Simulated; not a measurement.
# DyCu, r2SCAN: a self-consistent calculation at fixed positions

Program: an electronic-structure code (development build), plane waves with its own PAW datasets. The cell is a known structure type with other elements put in, at an estimated volume. It was generated, and needn't be a real material.

## Input

Lengths are in Å, energies in eV and positions fractional. Keys for the starting density, mixing and convergence are left out.

```yaml
crystal:
  lattice:
    - [0.0, 2.638279, 2.638279]
    - [2.638279, 0.0, 2.638279]
    - [2.638279, 2.638279, 0.0]
  atoms:
    - { symbol: Dy, position: [0.5, 0.5, 0.5] }
    - { symbol: Cu, position: [0.0, 0.0, 0.0] }
kpoints:
  mp_grid: { grid: [6, 6, 6], shift: [0.0, 0.0, 0.0] }
magnetization:
  spin_polarized: false
scf:
  occupations: { method: fermi_dirac }
  lower_state_search: standard
hamiltonian:
  pseudopotentials: { kind: paw }
  xc: r2scan
basis:
  ecutwfc: 500
```

## Result

- Free energy: -17243.9665 eV per cell, -8621.9833 eV per atom (its zero depends on the PAW datasets)
- Energy extrapolated to zero smearing: -17243.8184 eV per cell
- Valence electrons: 39
- k-points at the start of the run: 112 (the crystal's symmetry wasn't imposed)
- Spin: not polarised

Electrons near each atom are the smooth valence density's integral over a sphere (radii in Å: Dy 1.40, Cu 1.40). The spheres may overlap, only waves up to 11 Å⁻¹ are summed, and the values aren't ionic charges.

| Atom | Electrons |
|---|---|
| Dy 1 | 18.15 |
| Cu 2 | 18.98 |

Long-wave Fourier components of the smooth valence density, as the integral over the cell of the density times exp(-iG·r), in electrons:

| h k l | d, Å | Re | Im |
|---|---|---|---|
| 0 0 1 | 3.046 | 1.92 | 0.00 |
| 0 1 0 | 3.046 | 1.91 | 0.00 |
| 1 0 0 | 3.046 | 1.92 | 0.00 |
| 1 1 1 | 3.046 | 1.92 | 0.00 |
| 0 1 1 | 2.638 | 25.1 | 0.00 |
| 1 0 1 | 2.638 | 25.1 | 0.00 |
| 1 1 0 | 2.638 | 25.1 | 0.00 |
| 0 1 -1 | 1.865 | 18.6 | 0.00 |
| 1 0 -1 | 1.865 | 18.6 | 0.00 |
| 1 1 2 | 1.865 | 18.6 | 0.00 |
| 1 -1 0 | 1.865 | 18.6 | 0.00 |
| 1 2 1 | 1.865 | 18.6 | 0.00 |
| 2 1 1 | 1.865 | 18.6 | 0.00 |
| 0 1 2 | 1.591 | 3.01 | 0.00 |

This state isn't known to be the ground state. Spin polarisation was switched off, and a magnetic state may lie much lower.
